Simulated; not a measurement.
# AgAu, PBEsol: a self-consistent calculation at fixed positions

Program: an electronic-structure code (development build), plane waves with its own PAW datasets. The cell is a crystal's, with a point defect. It was generated, and needn't be a real material.

## Input

Lengths are in Å, energies in eV and positions fractional. Keys for the starting density, mixing and convergence are left out.

```yaml
crystal:
  lattice:
    - [0.005087, 2.805216, 2.741164]
    - [2.75279, 0.066335, 2.679916]
    - [2.796361, 2.787539, 0.022763]
  atoms:
    - { symbol: Ag, position: [0.987891, 0.016706, 0.975601] }
    - { symbol: Au, position: [0.257568, 0.228286, 0.259169] }
kpoints:
  mp_grid: { grid: [6, 6, 6], shift: [0.5, 0.5, 0.5] }
magnetization:
  spin_polarized: false
scf:
  occupations: { method: fermi_dirac }
  lower_state_search: "off"
hamiltonian:
  pseudopotentials: { kind: paw }
  xc: pbesol
basis:
  ecutwfc: 420
```

## Result

- Free energy: -20526.3425 eV per cell, -10263.1712 eV per atom (its zero depends on the PAW datasets)
- Energy extrapolated to zero smearing: -20526.3304 eV per cell
- Valence electrons: 38
- k-points at the start of the run: 108
- Spin: not polarised

Electrons near each atom are the smooth valence density's integral over a sphere (radii in Å: Ag 1.40, Au 1.40). The spheres may overlap, only waves up to 11 Å⁻¹ are summed, and the values aren't ionic charges.

| Atom | Electrons |
|---|---|
| Ag 1 | 18.68 |
| Au 2 | 18.27 |

Long-wave Fourier components of the smooth valence density, as its integral over the cell times exp(-iG·r), in electrons:

| h k l | d, Å | Re | Im |
|---|---|---|---|
| 1 1 1 | 3.204 | 12.7 | 14.0 |
| 1 0 0 | 3.198 | 12.5 | -11.3 |
| 0 0 1 | 3.169 | 12.2 | -10.2 |
| 0 1 0 | 3.103 | 14.4 | -13.3 |
| 0 1 1 | 2.772 | 0.99 | -0.27 |
| 1 0 1 | 2.762 | 0.73 | 3.84 |
| 1 1 0 | 2.698 | 1.04 | -1.27 |
| 1 1 2 | 1.974 | 14.8 | 2.07 |
| 2 1 1 | 1.960 | 14.8 | 1.51 |
| 1 0 -1 | 1.947 | 14.8 | -0.56 |
| 1 -1 0 | 1.939 | 14.5 | 0.22 |
| 1 2 1 | 1.919 | 14.4 | 1.25 |
| 0 1 -1 | 1.901 | 13.9 | -0.74 |
| 2 1 2 | 1.683 | 5.54 | -2.79 |

This state isn't known to be the ground state.
